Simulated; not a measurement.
# IrCd2Na3O6, r2SCAN: a self-consistent calculation at fixed positions

Program: an electronic-structure code (development build), plane waves with its own PAW datasets. The cell is strained, with displaced atoms. It was generated, and needn't be a real material.

## Input

Lengths are in Å, energies in eV and positions fractional. Keys for the starting density, mixing and convergence are left out.

```yaml
crystal:
  lattice:
    - [2.728935, 4.826378, 0.036646]
    - [2.809014, -4.872733, 0.055206]
    - [1.811491, -0.005743, -4.946299]
  atoms:
    - { symbol: Ir, position: [0.001612, 0.987666, 0.98749] }
    - { symbol: Cd, position: [0.671747, 0.305311, 0.964595] }
    - { symbol: Cd, position: [0.324238, 0.648273, 0.958749] }
    - { symbol: Na, position: [0.473192, 0.49267, 0.494364] }
    - { symbol: Na, position: [0.804048, 0.092185, 0.516863] }
    - { symbol: Na, position: [0.145806, 0.801253, 0.549531] }
    - { symbol: O, position: [0.630351, 0.922762, 0.188724] }
    - { symbol: O, position: [0.082094, 0.40538, 0.795427] }
    - { symbol: O, position: [0.391739, 0.07351, 0.788511] }
    - { symbol: O, position: [0.965167, 0.647621, 0.218058] }
    - { symbol: O, position: [0.797377, 0.797895, 0.796265] }
    - { symbol: O, position: [0.225196, 0.24626, 0.207397] }
kpoints:
  mp_grid: { grid: [4, 4, 4], shift: [0.5, 0.0, 0.5] }
magnetization:
  spin_polarized: false
scf:
  occupations: { method: cold, width: 0.0137 }
  lower_state_search: "off"
hamiltonian:
  pseudopotentials: { kind: paw }
  xc: r2scan
basis:
  ecutwfc: 500
```

## Result

- Free energy: -36358.4921 eV per cell, -3029.8743 eV per atom (its zero depends on the PAW datasets)
- Energy extrapolated to zero smearing: -36358.4920 eV per cell
- Valence electrons: 120
- k-points at the start of the run: 32
- Spin: not polarised

Electrons near each atom are the smooth valence density's integral over a sphere (radii in Å: Ir 1.40, Cd 1.40, Na 1.40, O 0.95). The spheres may overlap, only waves up to 11 Å⁻¹ are summed, and the values aren't ionic charges.

| Atom | Electrons |
|---|---|
| Ir 1 | 16.96 |
| Cd 2 | 19.20 |
| Cd 3 | 19.49 |
| Na 4 | 8.54 |
| Na 5 | 8.75 |
| Na 6 | 8.75 |
| O 7 | 5.76 |
| O 8 | 5.89 |
| O 9 | 5.82 |
| O 10 | 5.68 |
| O 11 | 5.95 |
| O 12 | 5.69 |

Long-wave Fourier components of the smooth valence density, as its integral over the cell times exp(-iG·r), in electrons:

| h k l | d, Å | Re | Im |
|---|---|---|---|
| 0 0 1 | 4.976 | 32.4 | 12.1 |
| 1 -1 0 | 4.849 | -1.47 | 4.36 |
| 0 1 0 | 4.637 | 2.33 | 2.59 |
| 1 0 0 | 4.572 | 1.97 | -1.67 |
| 0 1 1 | 4.022 | -1.84 | -3.66 |
| 1 0 1 | 3.989 | 1.37 | -1.23 |
| 1 -1 1 | 3.479 | -4.96 | -5.38 |
| 1 -1 -1 | 3.467 | -6.91 | 5.78 |
| 0 1 -1 | 2.988 | -2.10 | -2.47 |
| 1 0 -1 | 2.967 | -3.41 | 0.91 |
| 1 -2 0 | 2.771 | 15.2 | -3.19 |
| 2 -1 0 | 2.729 | 13.3 | -4.89 |
| 1 1 1 | 2.711 | 9.68 | 6.58 |
| 1 -2 -1 | 2.619 | 24.1 | -19.7 |

This state isn't known to be the ground state.
